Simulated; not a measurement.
# F6MnRb2Be, a composed functional: a self-consistent calculation at fixed positions

Program: an electronic-structure code (development build), plane waves with its own PAW datasets. The cell is a known structure type with other elements put in, at an estimated volume. It was generated, and needn't be a real material.

## Input

Lengths are in Å, energies in eV and positions fractional. Keys for the starting density, mixing and convergence are left out.

```yaml
crystal:
  lattice:
    - [0.0, 5.814246, 0.0]
    - [5.814246, 0.0, 0.0]
    - [2.907123, 2.907123, -4.256244]
  atoms:
    - { symbol: F, position: [0.231, 0.231, 0.538] }
    - { symbol: F, position: [0.769, 0.769, 0.462] }
    - { symbol: Mn, position: [0.0, 0.0, 0.0] }
    - { symbol: Rb, position: [0.75, 0.25, 0.5] }
    - { symbol: Rb, position: [0.25, 0.75, 0.5] }
    - { symbol: F, position: [0.221, 0.221, 0.0] }
    - { symbol: F, position: [0.221, 0.779, 0.0] }
    - { symbol: F, position: [0.779, 0.779, 0.0] }
    - { symbol: F, position: [0.779, 0.221, 0.0] }
    - { symbol: Be, position: [0.5, 0.5, 0.0] }
kpoints:
  mp_grid: { grid: [4, 4, 4], shift: [0.0, 0.0, 0.5] }
magnetization:
  spin_polarized: false
scf:
  occupations: { method: fermi_dirac, width: 0.038 }
  lower_state_search: "off"
hamiltonian:
  pseudopotentials: { kind: paw }
  xc: { exchange: { b88: 0.58, rpw86: 0.42 }, correlation: pbe }
basis:
  ecutwfc: 420
```

## Result

- Free energy: -15463.1039 eV per cell, -1546.3104 eV per atom (its zero depends on the PAW datasets)
- Energy extrapolated to zero smearing: -15463.0383 eV per cell
- Valence electrons: 77
- k-points at the start of the run: 11
- Spin: not polarised

Electrons near each atom are the smooth valence density's integral over a sphere (radii in Å: F 0.96, Mn 1.40, Rb 1.40, Be 1.31). The spheres may overlap, only waves up to 11 Å⁻¹ are summed, and the values aren't ionic charges.

| Atom | Electrons |
|---|---|
| F 1 | 6.70 |
| F 2 | 6.70 |
| Mn 3 | 16.17 |
| Rb 4 | 7.48 |
| Rb 5 | 7.48 |
| F 6 | 6.74 |
| F 7 | 6.74 |
| F 8 | 6.74 |
| F 9 | 6.74 |
| Be 10 | 0.96 |

Long-wave Fourier components of the smooth valence density, as its integral over the cell times exp(-iG·r), in electrons:

| h k l | d, Å | Re | Im |
|---|---|---|---|
| 0 1 0 | 4.801 | 17.9 | 0.00 |
| 0 1 1 | 4.801 | 17.9 | 0.00 |
| 1 0 0 | 4.801 | 17.9 | 0.00 |
| 1 0 1 | 4.801 | 17.9 | 0.00 |
| 0 0 1 | 4.256 | 13.9 | 0.00 |
| 1 1 1 | 4.111 | 14.4 | 0.00 |
| 1 -1 0 | 4.111 | 14.4 | 0.00 |
| 1 1 0 | 2.957 | 8.78 | 0.00 |
| 1 1 2 | 2.957 | 8.78 | 0.00 |
| 1 -1 1 | 2.957 | 8.78 | 0.00 |
| 1 -1 -1 | 2.957 | 8.78 | 0.00 |
| 0 2 1 | 2.907 | 9.00 | 0.00 |
| 2 0 1 | 2.907 | 9.00 | 0.00 |
| 0 1 2 | 2.550 | 9.28 | 0.00 |

This state isn't known to be the ground state.
